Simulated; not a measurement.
# F6NaBeTlRh, r2SCAN: a self-consistent calculation at fixed positions

Program: an electronic-structure code (development build), plane waves with its own PAW datasets. The cell is a crystal's, with a point defect. It was generated, and needn't be a real material.

## Input

Lengths are in Å, energies in eV and positions fractional. Keys for the starting density, mixing and convergence are left out.

```yaml
crystal:
  lattice:
    - [-0.02686, 4.207858, 4.210651]
    - [4.068229, 0.110293, 4.073498]
    - [4.09941, 4.101886, 0.079112]
  atoms:
    - { symbol: F, position: [0.767928, 0.262304, 0.236072] }
    - { symbol: F, position: [0.255428, 0.754021, 0.217565] }
    - { symbol: F, position: [0.23412, 0.75837, 0.760172] }
    - { symbol: F, position: [0.764191, 0.228109, 0.775936] }
    - { symbol: F, position: [0.211819, 0.270296, 0.774856] }
    - { symbol: F, position: [0.762712, 0.778627, 0.237174] }
    - { symbol: Na, position: [0.506635, 0.512782, 0.479834] }
    - { symbol: Be, position: [0.207747, 0.261664, 0.255513] }
    - { symbol: Tl, position: [0.758279, 0.761605, 0.746589] }
    - { symbol: Rh, position: [0.0231, 0.982587, 0.985597] }
kpoints:
  mp_grid: { grid: [4, 4, 4], shift: [0.5, 0.0, 0.0] }
magnetization:
  spin_polarized: false
scf:
  occupations: { method: fermi_dirac }
  lower_state_search: "off"
hamiltonian:
  pseudopotentials: { kind: paw }
  xc: r2scan
basis:
  ecutwfc: 500
```

## Result

- Free energy: -24313.1489 eV per cell, -2431.3149 eV per atom (its zero depends on the PAW datasets)
- Energy extrapolated to zero smearing: -24313.1047 eV per cell
- Valence electrons: 83
- k-points at the start of the run: 32
- Spin: not polarised

Electrons near each atom are the smooth valence density's integral over a sphere (radii in Å: F 0.96, Na 1.40, Be 1.31, Tl 1.40, Rh 1.40). The spheres may overlap, only waves up to 11 Å⁻¹ are summed, and the values aren't ionic charges.

| Atom | Electrons |
|---|---|
| F 1 | 6.70 |
| F 2 | 6.76 |
| F 3 | 6.78 |
| F 4 | 6.74 |
| F 5 | 6.73 |
| F 6 | 6.75 |
| Na 7 | 8.76 |
| Be 8 | 0.81 |
| Tl 9 | 11.15 |
| Rh 10 | 16.98 |

Long-wave Fourier components of the smooth valence density, as its integral over the cell times exp(-iG·r), in electrons:

| h k l | d, Å | Re | Im |
|---|---|---|---|
| 1 0 0 | 4.837 | 10.3 | 7.50 |
| 1 1 1 | 4.795 | 6.77 | -8.27 |
| 0 0 1 | 4.673 | 10.4 | 9.05 |
| 0 1 0 | 4.626 | 7.62 | 10.8 |
| 1 1 0 | 4.098 | 23.1 | -0.41 |
| 0 1 1 | 4.097 | 22.4 | 2.69 |
| 1 0 1 | 4.095 | 23.2 | 1.15 |
| 2 1 1 | 2.976 | 13.4 | -2.04 |
| 1 0 -1 | 2.918 | 13.1 | -5.85 |
| 1 1 2 | 2.899 | 13.2 | 0.39 |
| 1 -1 0 | 2.894 | 12.4 | 0.98 |
| 1 2 1 | 2.877 | 13.1 | 4.94 |
| 0 1 -1 | 2.823 | 12.9 | -1.74 |
| 2 1 0 | 2.517 | 0.33 | -6.25 |

This state isn't known to be the ground state.
